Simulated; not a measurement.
# Na8Mg4Pb4Ga, r2SCAN: a self-consistent calculation at fixed positions

Program: an electronic-structure code (development build), plane waves with its own PAW datasets. The cell is a crystal's, with a point defect. It was generated, and needn't be a real material.

## Input

Lengths are in Å, energies in eV and positions fractional. Keys for the starting density, mixing and convergence are left out.

```yaml
crystal:
  lattice:
    - [7.730873, 4.352023, 0.1315]
    - [-2.666509, 4.507131, 0.001863]
    - [5.327707, 0.001215, 10.563993]
  atoms:
    - { symbol: Na, position: [0.381882, 0.261998, 0.567493] }
    - { symbol: Na, position: [0.875924, 0.755914, 0.568] }
    - { symbol: Na, position: [0.304704, 0.063588, 0.067802] }
    - { symbol: Na, position: [0.771182, 0.490982, 0.071122] }
    - { symbol: Na, position: [0.19893, 0.471687, 0.921926] }
    - { symbol: Na, position: [0.694299, 0.938755, 0.918063] }
    - { symbol: Na, position: [0.131671, 0.197026, 0.413222] }
    - { symbol: Na, position: [0.60955, 0.707584, 0.424569] }
    - { symbol: Mg, position: [0.350926, 0.619379, 0.250415] }
    - { symbol: Mg, position: [0.867788, 0.082922, 0.251125] }
    - { symbol: Mg, position: [0.12137, 0.870801, 0.747256] }
    - { symbol: Mg, position: [0.616595, 0.403102, 0.75195] }
    - { symbol: Pb, position: [0.051193, 0.636573, 0.244686] }
    - { symbol: Pb, position: [0.509627, 0.077735, 0.257659] }
    - { symbol: Pb, position: [0.468573, 0.836953, 0.737812] }
    - { symbol: Pb, position: [0.958468, 0.347029, 0.748982] }
    - { symbol: Ga, position: [0.388708, 0.475808, 0.046958] }
kpoints:
  mp_grid: { grid: [3, 4, 2], shift: [0.5, 0.5, 0.0] }
magnetization:
  spin_polarized: false
scf:
  occupations: { method: fermi_dirac }
  lower_state_search: "off"
hamiltonian:
  pseudopotentials: { kind: paw }
  xc: r2scan
basis:
  ecutwfc: 500
```

## Result

- Free energy: -71089.1891 eV per cell, -4181.7170 eV per atom (its zero depends on the PAW datasets)
- Energy extrapolated to zero smearing: -71089.1133 eV per cell
- Valence electrons: 181
- k-points at the start of the run: 12
- Spin: not polarised

Electrons near each atom are the smooth valence density's integral over a sphere (radii in Å: Na 1.40, Mg 1.40, Pb 1.40, Ga 1.40). The spheres may overlap, only waves up to 11 Å⁻¹ are summed, and the values aren't ionic charges.

| Atom | Electrons |
|---|---|
| Na 1 | 8.23 |
| Na 2 | 8.21 |
| Na 3 | 8.42 |
| Na 4 | 8.20 |
| Na 5 | 8.30 |
| Na 6 | 8.22 |
| Na 7 | 8.24 |
| Na 8 | 8.23 |
| Mg 9 | 9.17 |
| Mg 10 | 8.74 |
| Mg 11 | 8.77 |
| Mg 12 | 8.83 |
| Pb 13 | 12.17 |
| Pb 14 | 12.12 |
| Pb 15 | 12.14 |
| Pb 16 | 12.12 |
| Ga 17 | 12.08 |

Long-wave Fourier components of the smooth valence density, as its integral over the cell times exp(-iG·r), in electrons:

| h k l | d, Å | Re | Im |
|---|---|---|---|
| 0 0 1 | 10.496 | 10.6 | -3.88 |
| 1 0 1 | 8.255 | -15.5 | -4.16 |
| 1 0 0 | 8.084 | -12.7 | -11.5 |
| 1 0 2 | 5.573 | -13.2 | 2.02 |
| 1 0 -1 | 5.416 | -0.74 | -9.06 |
| 0 0 2 | 5.248 | -32.8 | -5.03 |
| 0 1 0 | 5.081 | -10.1 | 2.94 |
| 0 1 -1 | 5.079 | -13.1 | -1.79 |
| 1 -1 1 | 4.551 | -9.35 | 7.30 |
| 1 1 0 | 4.466 | -11.5 | 4.20 |
| 2 0 1 | 4.433 | -10.3 | 10.6 |
| 1 -1 2 | 4.197 | 16.3 | -5.54 |
| 0 1 1 | 4.194 | -12.5 | -6.03 |
| 0 1 -2 | 4.190 | -9.52 | -15.1 |

This state isn't known to be the ground state.
